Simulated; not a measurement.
# In4Sr2As4, PBE: a self-consistent calculation at fixed positions

Program: an electronic-structure code (development build), plane waves with its own PAW datasets. The cell is strained, with displaced atoms. It was generated, and needn't be a real material.

## Input

Lengths are in Å, energies in eV and positions fractional. Keys for the starting density, mixing and convergence are left out.

```yaml
crystal:
  lattice:
    - [2.229937, 3.7282, -0.081043]
    - [-2.151692, 3.683025, 0.022866]
    - [-0.445692, -0.144068, 18.357021]
  atoms:
    - { symbol: In, position: [0.360454, 0.322532, 0.174966] }
    - { symbol: In, position: [0.755312, 0.663653, 0.680023] }
    - { symbol: In, position: [0.398422, 0.252891, 0.32546] }
    - { symbol: In, position: [0.624452, 0.690872, 0.81638] }
    - { symbol: Sr, position: [0.92774, 0.00869, 0.002385] }
    - { symbol: Sr, position: [0.903076, 0.128595, 0.498631] }
    - { symbol: As, position: [0.284773, 0.321579, 0.600205] }
    - { symbol: As, position: [0.592233, 0.746285, 0.095795] }
    - { symbol: As, position: [0.37289, 0.264983, 0.886028] }
    - { symbol: As, position: [0.731965, 0.589355, 0.388319] }
kpoints:
  mp_grid: { grid: [5, 5, 1], shift: [0.0, 0.5, 0.0] }
magnetization:
  spin_polarized: false
scf:
  occupations: { method: fermi_dirac }
  lower_state_search: "off"
hamiltonian:
  pseudopotentials: { kind: paw }
  xc: pbe
basis:
  ecutwfc: 420
```

## Result

- Free energy: -48908.3189 eV per cell, -4890.8319 eV per atom (its zero depends on the PAW datasets)
- Energy extrapolated to zero smearing: -48908.3149 eV per cell
- Valence electrons: 132
- k-points at the start of the run: 13
- Spin: not polarised

Electrons near each atom are the smooth valence density's integral over a sphere (radii in Å: In 1.40, Sr 1.40, As 1.40). The spheres may overlap, only waves up to 11 Å⁻¹ are summed, and the values aren't ionic charges.

| Atom | Electrons |
|---|---|
| In 1 | 11.39 |
| In 2 | 11.46 |
| In 3 | 11.44 |
| In 4 | 11.50 |
| Sr 5 | 8.08 |
| Sr 6 | 8.15 |
| As 7 | 14.09 |
| As 8 | 14.11 |
| As 9 | 14.08 |
| As 10 | 14.15 |

Long-wave Fourier components of the smooth valence density, as the integral over the cell of the density times exp(-iG·r), in electrons:

| h k l | d, Å | Re | Im |
|---|---|---|---|
| 0 0 1 | 18.340 | -0.19 | 0.77 |
| 0 0 2 | 9.170 | 1.78 | 0.84 |
| 0 0 3 | 6.113 | 0.77 | -3.99 |
| 0 0 4 | 4.585 | -38.8 | -8.49 |
| 1 0 0 | 3.803 | -30.7 | 7.25 |
| 1 0 -1 | 3.760 | -11.0 | -8.73 |
| 0 1 0 | 3.736 | -18.3 | -9.71 |
| 1 1 0 | 3.705 | -36.6 | -0.33 |
| 1 0 1 | 3.688 | -14.0 | 1.97 |
| 0 1 1 | 3.684 | 5.81 | 8.13 |
| 0 0 5 | 3.668 | 1.03 | 0.00 |
| 1 1 -1 | 3.642 | -0.21 | 8.99 |
| 0 1 -1 | 3.637 | 16.3 | 9.60 |
| 1 1 1 | 3.621 | 5.44 | -2.99 |

This state isn't known to be the ground state.
